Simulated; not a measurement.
# Tm4Pb2Re4, PBE: a self-consistent calculation at fixed positions

Program: an electronic-structure code (development build), plane waves with its own PAW datasets. The cell is a known structure type with other elements put in, then strained and with its atoms displaced. It was generated, and needn't be a real material.

## Input

Lengths are in Å, energies in eV and positions fractional. Keys for the starting density, mixing and convergence are left out.

```yaml
crystal:
  lattice:
    - [7.777549, 0.029879, 0.005802]
    - [0.029879, 7.689956, 0.031928]
    - [0.002704, 0.014882, 3.561214]
  atoms:
    - { symbol: Tm, position: [0.170719, 0.661272, 0.514861], spin: 2.0 }
    - { symbol: Tm, position: [0.325243, 0.159112, 0.481048], spin: -2.0 }
    - { symbol: Tm, position: [0.821924, 0.318669, 0.496845], spin: 2.0 }
    - { symbol: Tm, position: [0.665409, 0.830434, 0.504955], spin: -2.0 }
    - { symbol: Pb, position: [0.989638, 0.993558, 0.983993], spin: 0.0 }
    - { symbol: Pb, position: [0.501449, 0.513238, 0.997036], spin: 0.0 }
    - { symbol: Re, position: [0.383671, 0.867392, 0.039328], spin: 2.0 }
    - { symbol: Re, position: [0.136101, 0.365662, 0.973669], spin: -2.0 }
    - { symbol: Re, position: [0.620647, 0.132989, 0.997005], spin: 2.0 }
    - { symbol: Re, position: [0.887979, 0.649406, 0.971684], spin: -2.0 }
kpoints:
  mp_grid: { grid: [3, 3, 5], shift: [0.0, 0.0, 0.0] }
magnetization:
  spin_polarized: true
scf:
  occupations: { method: fermi_dirac }
hamiltonian:
  pseudopotentials: { kind: paw }
  xc: pbe
basis:
  ecutwfc: 420
```

## Result

- Free energy: -118925.6588 eV per cell, -11892.5659 eV per atom (its zero depends on the PAW datasets)
- Energy extrapolated to zero smearing: -118925.1579 eV per cell
- Valence electrons: 180
- k-points at the start of the run: 23
- Spin: collinear
- Total spin moment of the cell: about -0.1 μB

Electrons near each atom are the smooth valence density's integral over a sphere (radii in Å: Tm 1.40, Pb 1.40, Re 1.40). The spheres may overlap, only waves up to 11 Å⁻¹ are summed, and the values aren't ionic charges. The spin moments are the program's own, from other spheres that don't overlap.

| Atom | Electrons | Spin moment, μB |
|---|---|---|
| Tm 1 | 21.14 | -1.35 |
| Tm 2 | 21.13 | 1.36 |
| Tm 3 | 21.05 | 1.36 |
| Tm 4 | 21.16 | -1.36 |
| Pb 5 | 12.15 | 0.00 |
| Pb 6 | 12.12 | 0.00 |
| Re 7 | 13.62 | -0.07 |
| Re 8 | 13.53 | 0.04 |
| Re 9 | 13.59 | 0.09 |
| Re 10 | 13.59 | -0.17 |

Long-wave Fourier components of the smooth valence density, as its integral over the cell times exp(-iG·r), in electrons:

| h k l | d, Å | Re | Im |
|---|---|---|---|
| 1 0 0 | 7.777 | -1.77 | -0.42 |
| 0 1 0 | 7.690 | 2.89 | 1.78 |
| 1 1 0 | 5.489 | -19.3 | 2.67 |
| 1 -1 0 | 5.447 | -19.5 | 2.89 |
| 2 0 0 | 3.889 | -19.4 | -1.16 |
| 0 2 0 | 3.845 | -24.3 | -3.96 |
| 0 0 1 | 3.561 | -13.1 | 1.94 |
| 2 1 0 | 3.481 | 21.1 | 10.8 |
| 2 -1 0 | 3.459 | -19.4 | -2.35 |
| 1 2 0 | 3.457 | -27.6 | -6.06 |
| 1 -2 0 | 3.436 | 23.4 | -4.60 |
| 0 1 1 | 3.242 | -2.66 | -2.42 |
| 1 0 1 | 3.240 | -1.81 | 5.56 |
| 1 0 -1 | 3.236 | 2.33 | -5.62 |

This state isn't known to be the ground state. An open f shell has many self-consistent states, and a run often ends in a higher one.
